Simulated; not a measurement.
# H4O4Pb4Br4, r2SCAN: a self-consistent calculation at fixed positions

Program: an electronic-structure code (development build), plane waves with its own PAW datasets. The cell is a known structure type with other elements put in, at an estimated volume, with no exact symmetry. It was generated, and needn't be a real material.

## Input

Lengths are in Å, energies in eV and positions fractional. Keys for the starting density, mixing and convergence are left out.

```yaml
crystal:
  lattice:
    - [7.74022767, -0.25221319, -0.13677891]
    - [-0.13951033, 3.96526769, -0.04377979]
    - [-0.18546107, -0.10731603, 10.6101989]
  atoms:
    - { symbol: H, position: [0.298683, 0.253955, 0.375658] }
    - { symbol: H, position: [0.196112, 0.721356, 0.890871] }
    - { symbol: H, position: [0.799807, 0.248138, 0.123772] }
    - { symbol: H, position: [0.695434, 0.74615, 0.616343] }
    - { symbol: O, position: [0.369803, 0.249809, 0.458682] }
    - { symbol: O, position: [0.122201, 0.735603, 0.958548] }
    - { symbol: O, position: [0.875232, 0.235376, 0.038007] }
    - { symbol: O, position: [0.629341, 0.73928, 0.536299] }
    - { symbol: Pb, position: [0.192688, 0.244167, 0.090002] }
    - { symbol: Pb, position: [0.302472, 0.737608, 0.580618] }
    - { symbol: Pb, position: [0.690497, 0.257756, 0.416229] }
    - { symbol: Pb, position: [0.807198, 0.770258, 0.920879] }
    - { symbol: Br, position: [0.054853, 0.743908, 0.319656] }
    - { symbol: Br, position: [0.440412, 0.25616, 0.820307] }
    - { symbol: Br, position: [0.558499, 0.741884, 0.17688] }
    - { symbol: Br, position: [0.939853, 0.259883, 0.680712] }
kpoints:
  mp_grid: { grid: [3, 5, 2], shift: [0.5, 0.0, 0.5] }
magnetization:
  spin_polarized: false
scf:
  occupations: { method: fermi_dirac, width: 0.0351 }
  lower_state_search: "off"
hamiltonian:
  pseudopotentials: { kind: paw }
  xc: r2scan
basis:
  ecutwfc: 500
```

## Result

- Free energy: -61200.4548 eV per cell, -3825.0284 eV per atom (its zero depends on the PAW datasets)
- Energy extrapolated to zero smearing: -61200.4548 eV per cell
- Valence electrons: 112
- k-points at the start of the run: 15
- Spin: not polarised

Electrons near each atom are the smooth valence density's integral over a sphere (radii in Å: H 0.66, O 0.95, Pb 1.40, Br 1.40). The spheres may overlap, only waves up to 11 Å⁻¹ are summed, and the values aren't ionic charges.

| Atom | Electrons |
|---|---|
| H 1 | 0.91 |
| H 2 | 1.13 |
| H 3 | 0.76 |
| H 4 | 1.03 |
| O 5 | 5.78 |
| O 6 | 5.86 |
| O 7 | 5.74 |
| O 8 | 5.82 |
| Pb 9 | 11.75 |
| Pb 10 | 11.75 |
| Pb 11 | 11.77 |
| Pb 12 | 11.81 |
| Br 13 | 6.07 |
| Br 14 | 6.06 |
| Br 15 | 6.07 |
| Br 16 | 6.06 |

Long-wave Fourier components of the smooth valence density, as its integral over the cell times exp(-iG·r), in electrons:

| h k l | d, Å | Re | Im |
|---|---|---|---|
| 0 0 1 | 10.603 | -0.04 | -1.04 |
| 1 0 0 | 7.723 | 0.54 | 0.02 |
| 1 0 -1 | 6.353 | 21.2 | 0.39 |
| 1 0 1 | 6.138 | 20.6 | 0.76 |
| 0 0 2 | 5.302 | 28.0 | -0.05 |
| 1 0 -2 | 4.447 | 17.3 | 1.36 |
| 1 0 2 | 4.299 | -17.2 | 0.35 |
| 0 1 0 | 3.958 | -0.97 | -0.07 |
| 2 0 0 | 3.861 | -17.8 | -0.48 |
| 0 1 -1 | 3.736 | 12.4 | 0.42 |
| 0 1 1 | 3.680 | -7.49 | 0.02 |
| 2 0 -1 | 3.671 | 16.2 | 0.34 |
| 1 -1 0 | 3.624 | 1.33 | 0.97 |
| 2 0 1 | 3.587 | -13.7 | 0.81 |

This state isn't known to be the ground state.
